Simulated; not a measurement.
# N4S4Sr2C4Ge, r2SCAN: a self-consistent calculation at fixed positions

Program: an electronic-structure code (development build), plane waves with its own PAW datasets. The cell is a crystal's, with a point defect. It was generated, and needn't be a real material.

## Input

Lengths are in Å, energies in eV and positions fractional. Keys for the starting density, mixing and convergence are left out.

```yaml
crystal:
  lattice:
    - [5.203957, 3.376476, -0.038908]
    - [5.247509, -3.441221, 0.013615]
    - [0.216718, 0.06371, -8.339452]
  atoms:
    - { symbol: "N", position: [0.721193, 0.162891, 0.448419] }
    - { symbol: "N", position: [0.84326, 0.272133, 0.050183] }
    - { symbol: "N", position: [0.268503, 0.839752, 0.551782] }
    - { symbol: "N", position: [0.182798, 0.721557, 0.957639] }
    - { symbol: S, position: [0.254521, 0.332224, 0.328077] }
    - { symbol: S, position: [0.64493, 0.770529, 0.174876] }
    - { symbol: S, position: [0.752477, 0.652688, 0.680572] }
    - { symbol: S, position: [0.353832, 0.24108, 0.823982] }
    - { symbol: Sr, position: [0.094487, 0.903262, 0.250482] }
    - { symbol: Sr, position: [0.900432, 0.08737, 0.747521] }
    - { symbol: C, position: [0.504639, 0.247112, 0.406974] }
    - { symbol: C, position: [0.758108, 0.481874, 0.111941] }
    - { symbol: C, position: [0.474695, 0.762842, 0.591] }
    - { symbol: C, position: [0.240875, 0.515671, 0.898479] }
    - { symbol: Ge, position: [0.364762, 0.520347, 0.523211] }
kpoints:
  mp_grid: { grid: [3, 3, 2], shift: [0.5, 0.5, 0.0] }
magnetization:
  spin_polarized: true
scf:
  occupations: { method: cold, width: 0.1468 }
hamiltonian:
  pseudopotentials: { kind: paw }
  xc: r2scan
total_charge: 1
basis:
  ecutwfc: 500
```

## Result

- Free energy: -17585.8255 eV per cell, -1172.3884 eV per atom (its zero depends on the PAW datasets)
- Energy extrapolated to zero smearing: -17585.8255 eV per cell
- Valence electrons: 93
- k-points at the start of the run: 10
- Spin: collinear
- Total spin moment of the cell: about 1.0 μB

Electrons near each atom are the smooth valence density's integral over a sphere (radii in Å: N 1.02, S 1.32, Sr 1.40, C 1.06, Ge 1.40). The spheres may overlap, only waves up to 11 Å⁻¹ are summed, and the values aren't ionic charges. The spin moments are the program's own, from other spheres that don't overlap.

| Atom | Electrons | Spin moment, μB |
|---|---|---|
| N 1 | 5.09 | 0.03 |
| N 2 | 4.99 | 0.00 |
| N 3 | 5.41 | 0.01 |
| N 4 | 5.03 | 0.00 |
| S 5 | 5.82 | 0.02 |
| S 6 | 5.42 | 0.00 |
| S 7 | 5.37 | 0.03 |
| S 8 | 5.49 | 0.01 |
| Sr 9 | 7.93 | 0.00 |
| Sr 10 | 7.91 | 0.01 |
| C 11 | 4.78 | 0.00 |
| C 12 | 4.17 | 0.00 |
| C 13 | 4.60 | 0.11 |
| C 14 | 4.29 | 0.00 |
| Ge 15 | 13.70 | 0.06 |

Long-wave Fourier components of the smooth valence density, as its integral over the cell times exp(-iG·r), in electrons:

| h k l | d, Å | Re | Im |
|---|---|---|---|
| 0 0 1 | 8.338 | -13.2 | 1.64 |
| 0 1 0 | 5.743 | -6.64 | 1.52 |
| 1 0 0 | 5.675 | -4.82 | -9.63 |
| 1 1 0 | 5.223 | 22.4 | 8.37 |
| 1 0 1 | 4.755 | 16.6 | 7.38 |
| 0 1 1 | 4.736 | 3.04 | -2.94 |
| 0 1 -1 | 4.724 | 3.22 | 0.88 |
| 1 0 -1 | 4.631 | 14.6 | 9.75 |
| 1 1 1 | 4.484 | -9.98 | -6.49 |
| 1 1 -1 | 4.371 | -6.63 | -9.20 |
| 0 0 2 | 4.169 | 6.33 | -3.62 |
| 1 -1 0 | 3.408 | 4.58 | 8.60 |
| 1 0 2 | 3.406 | -2.33 | -7.54 |
| 0 1 2 | 3.378 | -2.52 | 3.69 |

This state isn't known to be the ground state.
